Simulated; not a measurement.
# AgCd2P2F8, a composed functional: a self-consistent calculation at fixed positions

Program: an electronic-structure code (development build), plane waves with its own PAW datasets. The cell is a known structure type with other elements put in, at an estimated volume. It was generated, and needn't be a real material.

## Input

Lengths are in Å, energies in eV and positions fractional. Keys for the starting density, mixing and convergence are left out.

```yaml
crystal:
  lattice:
    - [5.017789, 0.0, 0.0]
    - [2.003121, 5.480896, 0.0]
    - [0.44994, 1.865028, 6.762439]
  atoms:
    - { symbol: Ag, position: [0.0, 0.0, 0.0] }
    - { symbol: Cd, position: [0.2932, 0.28014, 0.31066] }
    - { symbol: Cd, position: [0.7068, 0.71986, 0.68934] }
    - { symbol: P, position: [0.37203, 0.3199, 0.78682] }
    - { symbol: P, position: [0.62797, 0.6801, 0.21318] }
    - { symbol: F, position: [0.798, 0.3928, 0.3243] }
    - { symbol: F, position: [0.202, 0.6072, 0.6757] }
    - { symbol: F, position: [0.311, 0.6921, 0.1636] }
    - { symbol: F, position: [0.689, 0.3079, 0.8364] }
    - { symbol: F, position: [0.2297, 0.2256, 0.9932] }
    - { symbol: F, position: [0.7703, 0.7744, 0.0068] }
    - { symbol: F, position: [0.3801, 0.1346, 0.6523] }
    - { symbol: F, position: [0.6199, 0.8654, 0.3477] }
kpoints:
  mp_grid: { grid: [4, 4, 3], shift: [0.0, 0.0, 0.5] }
magnetization:
  spin_polarized: false
scf:
  occupations: { method: fermi_dirac }
  lower_state_search: "off"
hamiltonian:
  pseudopotentials: { kind: paw }
  xc: { exchange: r2scan, correlation: pbe }
basis:
  ecutwfc: 500
```

## Result

- Free energy: -32118.5765 eV per cell, -2470.6597 eV per atom (its zero depends on the PAW datasets)
- Energy extrapolated to zero smearing: -32118.5360 eV per cell
- Valence electrons: 125
- k-points at the start of the run: 26
- Spin: not polarised

Electrons near each atom are the smooth valence density's integral over a sphere (radii in Å: Ag 1.40, Cd 1.40, P 1.39, F 0.96). The spheres may overlap, only waves up to 11 Å⁻¹ are summed, and the values aren't ionic charges.

| Atom | Electrons |
|---|---|
| Ag 1 | 18.48 |
| Cd 2 | 18.79 |
| Cd 3 | 18.79 |
| P 4 | 8.66 |
| P 5 | 8.66 |
| F 6 | 6.86 |
| F 7 | 6.86 |
| F 8 | 6.90 |
| F 9 | 6.90 |
| F 10 | 6.91 |
| F 11 | 6.91 |
| F 12 | 6.87 |
| F 13 | 6.87 |

Long-wave Fourier components of the smooth valence density, as its integral over the cell times exp(-iG·r), in electrons:

| h k l | d, Å | Re | Im |
|---|---|---|---|
| 0 0 1 | 6.762 | 11.9 | 0.00 |
| 0 1 0 | 5.284 | 2.97 | 0.00 |
| 0 1 1 | 4.833 | 2.82 | 0.00 |
| 1 0 0 | 4.710 | -5.70 | 0.00 |
| 1 1 0 | 4.318 | -22.9 | 0.00 |
| 1 1 1 | 3.996 | 22.1 | 0.00 |
| 1 0 -1 | 3.925 | 36.4 | 0.00 |
| 1 0 1 | 3.808 | 2.99 | 0.00 |
| 0 1 -1 | 3.712 | 28.7 | 0.00 |
| 0 0 2 | 3.381 | -15.4 | 0.00 |
| 1 1 -1 | 3.364 | 24.4 | 0.00 |
| 0 1 2 | 3.270 | 53.7 | 0.00 |
| 1 -1 0 | 3.041 | 37.2 | 0.00 |
| 1 -1 -1 | 2.973 | 5.25 | 0.00 |

This state isn't known to be the ground state.
